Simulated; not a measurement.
# Sb4Lu2, r2SCAN: a self-consistent calculation at fixed positions

Program: an electronic-structure code (development build), plane waves with its own PAW datasets. The cell is a known structure type with other elements put in, at an estimated volume, with no exact symmetry. It was generated, and needn't be a real material.

## Input

Lengths are in Å, energies in eV and positions fractional. Keys for the starting density, mixing and convergence are left out.

```yaml
crystal:
  lattice:
    - [-0.04073422, 3.72266382, -0.04887661]
    - [5.35888035, -1.91875029, -0.12008583]
    - [-0.80136894, 1.9689703, -7.61665192]
  atoms:
    - { symbol: Sb, position: [0.175868, 0.258166, 0.955246] }
    - { symbol: Sb, position: [0.846609, 0.732166, 0.040235] }
    - { symbol: Lu, position: [0.857637, 0.397246, 0.687895] }
    - { symbol: Lu, position: [0.160378, 0.607298, 0.310421] }
    - { symbol: Sb, position: [0.602436, 0.808511, 0.610109] }
    - { symbol: Sb, position: [0.386356, 0.194859, 0.396584] }
kpoints:
  mp_grid: { grid: [5, 4, 3], shift: [0.5, 0.0, 0.5] }
magnetization:
  spin_polarized: false
scf:
  occupations: { method: cold, width: 0.2893 }
  lower_state_search: "off"
hamiltonian:
  pseudopotentials: { kind: paw }
  xc: r2scan
basis:
  ecutwfc: 500
```

## Result

- Free energy: -55486.2241 eV per cell, -9247.7040 eV per atom (its zero depends on the PAW datasets)
- Energy extrapolated to zero smearing: -55486.2280 eV per cell
- Valence electrons: 110
- k-points at the start of the run: 31
- Spin: not polarised

Electrons near each atom are the smooth valence density's integral over a sphere (radii in Å: Sb 1.40, Lu 1.40). The spheres may overlap, only waves up to 11 Å⁻¹ are summed, and the values aren't ionic charges.

| Atom | Electrons |
|---|---|
| Sb 1 | 13.18 |
| Sb 2 | 13.19 |
| Lu 3 | 23.07 |
| Lu 4 | 23.03 |
| Sb 5 | 13.22 |
| Sb 6 | 13.23 |

Long-wave Fourier components of the smooth valence density, as its integral over the cell times exp(-iG·r), in electrons:

| h k l | d, Å | Re | Im |
|---|---|---|---|
| 0 0 1 | 7.609 | -12.6 | 0.73 |
| 0 1 0 | 5.324 | -27.6 | 0.32 |
| 0 1 -1 | 4.525 | -12.0 | 0.19 |
| 0 1 1 | 4.216 | 19.8 | 0.47 |
| 0 0 2 | 3.804 | -4.95 | 0.00 |
| 1 -1 1 | 3.481 | 19.1 | -2.38 |
| 1 -1 0 | 3.405 | -13.2 | 0.17 |
| 1 0 1 | 3.404 | -17.4 | 1.12 |
| 1 0 0 | 3.403 | 16.0 | -2.45 |
| 0 1 -2 | 3.211 | 8.92 | -1.39 |
| 0 1 2 | 2.991 | 30.1 | -0.48 |
| 1 -1 2 | 2.970 | 41.3 | -0.96 |
| 1 0 2 | 2.877 | 27.5 | -0.94 |
| 1 0 -1 | 2.876 | 39.5 | -0.51 |

This state isn't known to be the ground state.
